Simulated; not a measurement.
# Ag4In2, a composed functional: a self-consistent calculation at fixed positions

Program: an electronic-structure code (development build), plane waves with its own PAW datasets. The cell is a known structure type with other elements put in, at an estimated volume. It was generated, and needn't be a real material.

## Input

Lengths are in Å, energies in eV and positions fractional. Keys for the starting density, mixing and convergence are left out.

```yaml
crystal:
  lattice:
    - [2.343527, 4.059105, 0.0]
    - [-2.343527, 4.059105, 0.0]
    - [0.0, 0.0, 5.711389]
  atoms:
    - { symbol: Ag, position: [0.3333, 0.3334, 0.25] }
    - { symbol: Ag, position: [0.6666, 0.6667, 0.75] }
    - { symbol: Ag, position: [0.0, 0.0, 0.0] }
    - { symbol: Ag, position: [0.0, 0.0, 0.5] }
    - { symbol: In, position: [0.3333, 0.3334, 0.75] }
    - { symbol: In, position: [0.6666, 0.6667, 0.25] }
kpoints:
  mp_grid: { grid: [3, 3, 2], shift: [0, 0, 0] }
magnetization:
  spin_polarized: false
scf:
  occupations: { method: cold, width: 0.0614 }
hamiltonian:
  pseudopotentials: { kind: paw }
  xc:
    exchange: pbe
    correlation: pbe
    exx: { coeff: 0.225, omega: 0.214 }
basis:
  ecutwfc: 420
```

## Result

The hybrid ran on the mesh above. Its free energy and density were then corrected to a 5×5×3 mesh, by adding the change that a PBE run showed between the two meshes.

- Free energy: -41576.7100 eV per cell, -6929.4517 eV per atom (its zero depends on the PAW datasets)
- Valence electrons: 102
- k-points at the start of the run: 8
- Spin: not polarised

Electrons near each atom are the smooth valence density's integral over a sphere (radii in Å: Ag 1.40, In 1.40). The spheres may overlap, only waves up to 11 Å⁻¹ are summed, and the values aren't ionic charges.

| Atom | Electrons |
|---|---|
| Ag 1 | 18.23 |
| Ag 2 | 18.23 |
| Ag 3 | 18.10 |
| Ag 4 | 18.10 |
| In 5 | 11.55 |
| In 6 | 11.55 |

Long-wave Fourier components of the smooth valence density, as its integral over the cell times exp(-iG·r), in electrons:

| h k l | d, Å | Re | Im |
|---|---|---|---|
| 0 1 0 | 4.059 | 5.67 | 0.01 |
| 1 0 0 | 4.059 | 5.67 | -0.01 |
| 1 1 0 | 4.059 | 5.68 | 0.00 |
| 0 1 1 | 3.309 | -9.22 | 0.00 |
| 0 1 -1 | 3.309 | 9.22 | 0.00 |
| 1 0 1 | 3.309 | -9.22 | 0.00 |
| 1 0 -1 | 3.309 | 9.22 | 0.00 |
| 1 1 1 | 3.309 | 9.21 | 0.00 |
| 1 1 -1 | 3.309 | -9.21 | 0.00 |
| 0 0 2 | 2.856 | -14.4 | 0.00 |
| 1 -1 0 | 2.344 | 52.1 | 0.02 |
| 1 2 0 | 2.344 | 52.1 | -0.01 |
| 2 1 0 | 2.344 | 52.1 | 0.01 |
| 0 1 2 | 2.336 | 36.1 | 0.00 |

This state isn't known to be the ground state.
